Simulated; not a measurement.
# CdNOs3, r2SCAN with spin-orbit coupling: a self-consistent calculation at fixed positions

Program: an electronic-structure code (development build), plane waves with its own PAW datasets. The cell is a known structure type with other elements put in, then strained and with its atoms displaced. It was generated, and needn't be a real material.

## Input

Lengths are in Å, energies in eV and positions fractional. Keys for the starting density, mixing and convergence are left out.

```yaml
crystal:
  lattice:
    - [4.007808, 0.040452, -0.05298]
    - [0.040452, 4.095318, -0.02346]
    - [-0.05298, -0.02346, 4.185939]
  atoms:
    - { symbol: Cd, position: [0.035116, 0.008779, 0.000687] }
    - { symbol: "N", position: [0.501779, 0.521831, 0.523557] }
    - { symbol: Os, position: [0.992424, 0.486855, 0.517225], spin: 2, spin_axis: [-0.01266, -0.0056, 0.9999] }
    - { symbol: Os, position: [0.515503, 0.951587, 0.510676], spin: 2, spin_axis: [-0.01266, -0.0056, 0.9999] }
    - { symbol: Os, position: [0.557838, 0.521884, 0.965523], spin: 2, spin_axis: [-0.01266, -0.0056, 0.9999] }
kpoints:
  mp_grid: { grid: [5, 5, 4], shift: [0.0, 0.5, 0.0] }
magnetization:
  noncollinear: true
  spin_orbit: true
scf:
  occupations: { method: gaussian, width: 0.0134 }
hamiltonian:
  pseudopotentials: { kind: paw_fr }
  xc: r2scan
basis:
  ecutwfc: 500
```

## Result

- Free energy: -42758.7308 eV per cell, -8551.7462 eV per atom (its zero depends on the PAW datasets)
- Energy extrapolated to zero smearing: -42758.7306 eV per cell
- Valence electrons: 73
- k-points at the start of the run: 100
- Spin: spinor wavefunctions, with every site's spin moment under 0.01 μB

Electrons near each atom are the smooth valence density's integral over a sphere (radii in Å: Cd 1.40, N 1.02, Os 1.40). The spheres may overlap, only waves up to 11 Å⁻¹ are summed, and the values aren't ionic charges.

| Atom | Electrons |
|---|---|
| Cd 1 | 19.03 |
| N 2 | 5.64 |
| Os 3 | 15.24 |
| Os 4 | 15.44 |
| Os 5 | 15.27 |

Long-wave Fourier components of the smooth valence density, as its integral over the cell times exp(-iG·r), in electrons:

| h k l | d, Å | Re | Im |
|---|---|---|---|
| 0 0 1 | 4.185 | 0.25 | 5.17 |
| 0 1 0 | 4.095 | 0.08 | 3.85 |
| 1 0 0 | 4.006 | 0.94 | 2.37 |
| 0 1 -1 | 2.943 | 8.51 | 0.91 |
| 1 0 -1 | 2.932 | 8.71 | 0.87 |
| 0 1 1 | 2.911 | 7.61 | -4.80 |
| 1 1 0 | 2.892 | 6.12 | -11.3 |
| 1 0 1 | 2.857 | 7.06 | -3.09 |
| 1 -1 0 | 2.836 | 7.70 | 0.05 |
| 1 1 -1 | 2.409 | 26.8 | -4.07 |
| 1 -1 -1 | 2.359 | 27.5 | -7.15 |
| 1 1 1 | 2.350 | 27.8 | -3.01 |
| 1 -1 1 | 2.336 | 27.3 | -5.81 |
| 0 0 2 | 2.092 | 27.8 | -0.18 |

This state isn't known to be the ground state.
